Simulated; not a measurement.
# Li4Zn4P4, r2SCAN: a self-consistent calculation at fixed positions

Program: an electronic-structure code (development build), plane waves with its own PAW datasets. The cell is strained, with displaced atoms. It was generated, and needn't be a real material.

## Input

Lengths are in Å, energies in eV and positions fractional. Keys for the starting density, mixing and convergence are left out.

```yaml
crystal:
  lattice:
    - [-2.832272, -0.062357, 2.824415]
    - [3.008409, -5.490594, 3.125267]
    - [3.049531, 5.407001, 2.91696]
  atoms:
    - { symbol: Li, position: [0.000547, 0.392502, 0.124409] }
    - { symbol: Li, position: [0.016072, 0.887144, 0.643999] }
    - { symbol: Li, position: [0.502788, 0.389092, 0.633043] }
    - { symbol: Li, position: [0.505222, 0.890185, 0.141157] }
    - { symbol: Zn, position: [0.99327, 0.080899, 0.365806] }
    - { symbol: Zn, position: [0.039882, 0.624864, 0.872699] }
    - { symbol: Zn, position: [0.45863, 0.143848, 0.879971] }
    - { symbol: Zn, position: [0.507075, 0.61639, 0.388511] }
    - { symbol: P, position: [0.959439, 0.996362, 0.997155] }
    - { symbol: P, position: [0.987615, 0.484582, 0.496055] }
    - { symbol: P, position: [0.469804, 0.001969, 0.512375] }
    - { symbol: P, position: [0.547335, 0.514796, 0.994389] }
kpoints:
  mp_grid: { grid: [5, 3, 3], shift: [0.0, 0.0, 0.0] }
magnetization:
  spin_polarized: false
scf:
  occupations: { method: cold, width: 0.0612 }
  lower_state_search: "off"
hamiltonian:
  pseudopotentials: { kind: paw }
  xc: r2scan
basis:
  ecutwfc: 500
```

## Result

- Free energy: -17166.5885 eV per cell, -1430.5490 eV per atom (its zero depends on the PAW datasets)
- Energy extrapolated to zero smearing: -17166.5885 eV per cell
- Valence electrons: 80
- k-points at the start of the run: 23
- Spin: not polarised

Electrons near each atom are the smooth valence density's integral over a sphere (radii in Å: Li 1.40, Zn 1.40, P 1.39). The spheres may overlap, only waves up to 11 Å⁻¹ are summed, and the values aren't ionic charges.

| Atom | Electrons |
|---|---|
| Li 1 | 3.01 |
| Li 2 | 3.10 |
| Li 3 | 3.11 |
| Li 4 | 3.06 |
| Zn 5 | 11.42 |
| Zn 6 | 11.41 |
| Zn 7 | 11.31 |
| Zn 8 | 11.32 |
| P 9 | 4.68 |
| P 10 | 4.68 |
| P 11 | 4.76 |
| P 12 | 4.73 |

Long-wave Fourier components of the smooth valence density, as the integral over the cell of the density times exp(-iG·r), in electrons:

| h k l | d, Å | Re | Im |
|---|---|---|---|
| 0 1 0 | 6.796 | 0.41 | 1.21 |
| 0 0 1 | 6.661 | 0.08 | 0.69 |
| 0 1 -1 | 5.446 | -1.63 | 0.44 |
| 0 1 1 | 4.277 | 0.42 | -4.26 |
| 1 0 0 | 3.998 | 0.08 | -2.86 |
| 1 1 0 | 3.473 | 2.54 | 1.62 |
| 1 0 -1 | 3.462 | -3.06 | -1.39 |
| 1 -1 0 | 3.420 | 3.07 | -3.03 |
| 0 2 0 | 3.398 | 14.4 | -26.4 |
| 1 0 1 | 3.395 | 4.77 | -2.77 |
| 0 2 -1 | 3.367 | -6.09 | 4.10 |
| 0 0 2 | 3.330 | 8.77 | 27.6 |
| 0 1 -2 | 3.317 | -1.11 | 0.51 |
| 1 1 -1 | 3.273 | 5.55 | 27.3 |

This state isn't known to be the ground state.
